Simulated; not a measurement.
# Y2Si2O7S, a composed functional: a self-consistent calculation at fixed positions

Program: an electronic-structure code (development build), plane waves with its own PAW datasets. The cell is a crystal's, with a point defect. It was generated, and needn't be a real material.

## Input

Lengths are in Å, energies in eV and positions fractional. Keys for the starting density, mixing and convergence are left out.

```yaml
crystal:
  lattice:
    - [3.621931, 4.694024, -0.015655]
    - [3.619498, -4.692158, 0.00622]
    - [1.017251, 0.011536, -4.850266]
  atoms:
    - { symbol: "Y", position: [0.268354, 0.662949, 0.048311] }
    - { symbol: "Y", position: [0.717037, 0.31552, 0.039095] }
    - { symbol: Si, position: [0.213478, 0.256646, 0.577039] }
    - { symbol: Si, position: [0.814689, 0.777607, 0.42281] }
    - { symbol: O, position: [0.003513, 0.003759, 0.513074] }
    - { symbol: O, position: [0.39702, 0.408539, 0.283396] }
    - { symbol: O, position: [0.606493, 0.620221, 0.698414] }
    - { symbol: O, position: [0.374437, 0.068693, 0.764559] }
    - { symbol: O, position: [0.915376, 0.620657, 0.261] }
    - { symbol: O, position: [0.62081, 0.911766, 0.19687] }
    - { symbol: O, position: [0.089994, 0.363115, 0.78448] }
    - { symbol: S, position: [0.87331, 0.884669, 0.931293] }
kpoints:
  mp_grid: { grid: [3, 3, 4], shift: [0.0, 0.5, 0.0] }
magnetization:
  spin_polarized: false
scf:
  occupations: { method: fermi_dirac }
  lower_state_search: "off"
hamiltonian:
  pseudopotentials: { kind: paw }
  xc: { exchange: { b88: 0.13, rpbe: 0.87 }, correlation: pbesol }
basis:
  ecutwfc: 420
```

## Result

- Free energy: -13917.7490 eV per cell, -1159.8124 eV per atom (its zero depends on the PAW datasets)
- Energy extrapolated to zero smearing: -13917.7353 eV per cell
- Valence electrons: 78
- k-points at the start of the run: 19
- Spin: not polarised

Electrons near each atom are the smooth valence density's integral over a sphere (radii in Å: Y 1.40, Si 1.40, O 0.95, S 1.32). The spheres may overlap, only waves up to 11 Å⁻¹ are summed, and the values aren't ionic charges.

| Atom | Electrons |
|---|---|
| Y 1 | 8.88 |
| Y 2 | 8.74 |
| Si 3 | 6.36 |
| Si 4 | 6.73 |
| O 5 | 5.89 |
| O 6 | 5.83 |
| O 7 | 5.75 |
| O 8 | 5.62 |
| O 9 | 6.03 |
| O 10 | 5.70 |
| O 11 | 5.96 |
| S 12 | 5.64 |

Long-wave Fourier components of the smooth valence density, as its integral over the cell times exp(-iG·r), in electrons:

| h k l | d, Å | Re | Im |
|---|---|---|---|
| 0 1 0 | 5.656 | -4.76 | 3.47 |
| 1 0 0 | 5.654 | 0.35 | 2.78 |
| 0 0 1 | 4.849 | 9.85 | -1.54 |
| 1 -1 0 | 4.693 | 7.04 | 1.72 |
| 1 0 1 | 4.029 | 1.81 | 4.02 |
| 0 1 1 | 4.017 | 1.65 | 5.81 |
| 1 1 0 | 3.543 | -2.42 | 3.57 |
| 0 1 -1 | 3.418 | -10.8 | -3.78 |
| 1 0 -1 | 3.409 | -9.45 | 0.28 |
| 1 -1 1 | 3.380 | -16.9 | 6.69 |
| 1 -1 -1 | 3.364 | -15.4 | -1.62 |
| 1 1 1 | 3.192 | 17.7 | 0.59 |
| 1 -2 0 | 2.863 | 4.67 | -2.83 |
| 2 -1 0 | 2.862 | 5.89 | 1.16 |

This state isn't known to be the ground state.
